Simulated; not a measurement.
# MgN2Be2, a composed functional: a self-consistent calculation at fixed positions

Program: an electronic-structure code (development build), plane waves with its own PAW datasets. The cell is strained, with displaced atoms. It was generated, and needn't be a real material.

## Input

Lengths are in Å, energies in eV and positions fractional. Keys for the starting density, mixing and convergence are left out.

```yaml
crystal:
  lattice:
    - [1.482116, 2.573668, 0.01714]
    - [-1.495847, 2.581595, -0.021121]
    - [0.065871, -0.003957, 5.098869]
  atoms:
    - { symbol: Mg, position: [0.977607, 0.006749, 0.998422] }
    - { symbol: "N", position: [0.331918, 0.355043, 0.269084] }
    - { symbol: "N", position: [0.659678, 0.643379, 0.715438] }
    - { symbol: Be, position: [0.347241, 0.281676, 0.619116] }
    - { symbol: Be, position: [0.671002, 0.666804, 0.372028] }
kpoints:
  mp_grid: { grid: [7, 7, 4], shift: [0.0, 0.0, 0.5] }
magnetization:
  spin_polarized: false
scf:
  occupations: { method: fermi_dirac }
  lower_state_search: "off"
hamiltonian:
  pseudopotentials: { kind: paw }
  xc: { exchange: r2scan, correlation: pbe }
basis:
  ecutwfc: 500
```

## Result

- Free energy: -2889.1197 eV per cell, -577.8239 eV per atom (its zero depends on the PAW datasets)
- Energy extrapolated to zero smearing: -2889.1197 eV per cell
- Valence electrons: 24
- k-points at the start of the run: 98
- Spin: not polarised

Electrons near each atom are the smooth valence density's integral over a sphere (radii in Å: Mg 1.40, N 1.02, Be 1.31). The spheres may overlap, only waves up to 11 Å⁻¹ are summed, and the values aren't ionic charges.

| Atom | Electrons |
|---|---|
| Mg 1 | 9.57 |
| N 2 | 5.17 |
| N 3 | 5.17 |
| Be 4 | 3.48 |
| Be 5 | 3.53 |

Long-wave Fourier components of the smooth valence density, as the integral over the cell of the density times exp(-iG·r), in electrons:

| h k l | d, Å | Re | Im |
|---|---|---|---|
| 0 0 1 | 5.098 | 5.24 | -0.04 |
| 0 1 0 | 2.584 | 2.54 | -0.33 |
| 1 1 0 | 2.578 | 3.95 | 0.54 |
| 1 0 0 | 2.572 | 2.99 | 0.87 |
| 0 0 2 | 2.549 | 0.82 | -0.44 |
| 0 1 -1 | 2.327 | 10.9 | -0.59 |
| 1 0 1 | 2.317 | 2.58 | 0.62 |
| 1 1 -1 | 2.302 | 2.07 | 0.68 |
| 1 1 1 | 2.299 | 11.4 | 1.09 |
| 0 1 1 | 2.284 | 3.06 | -0.33 |
| 1 0 -1 | 2.277 | 11.0 | 0.71 |
| 0 1 -2 | 1.836 | 6.64 | -0.42 |
| 1 0 2 | 1.830 | 7.97 | 1.22 |
| 1 1 -2 | 1.814 | 7.52 | 0.26 |

This state isn't known to be the ground state.
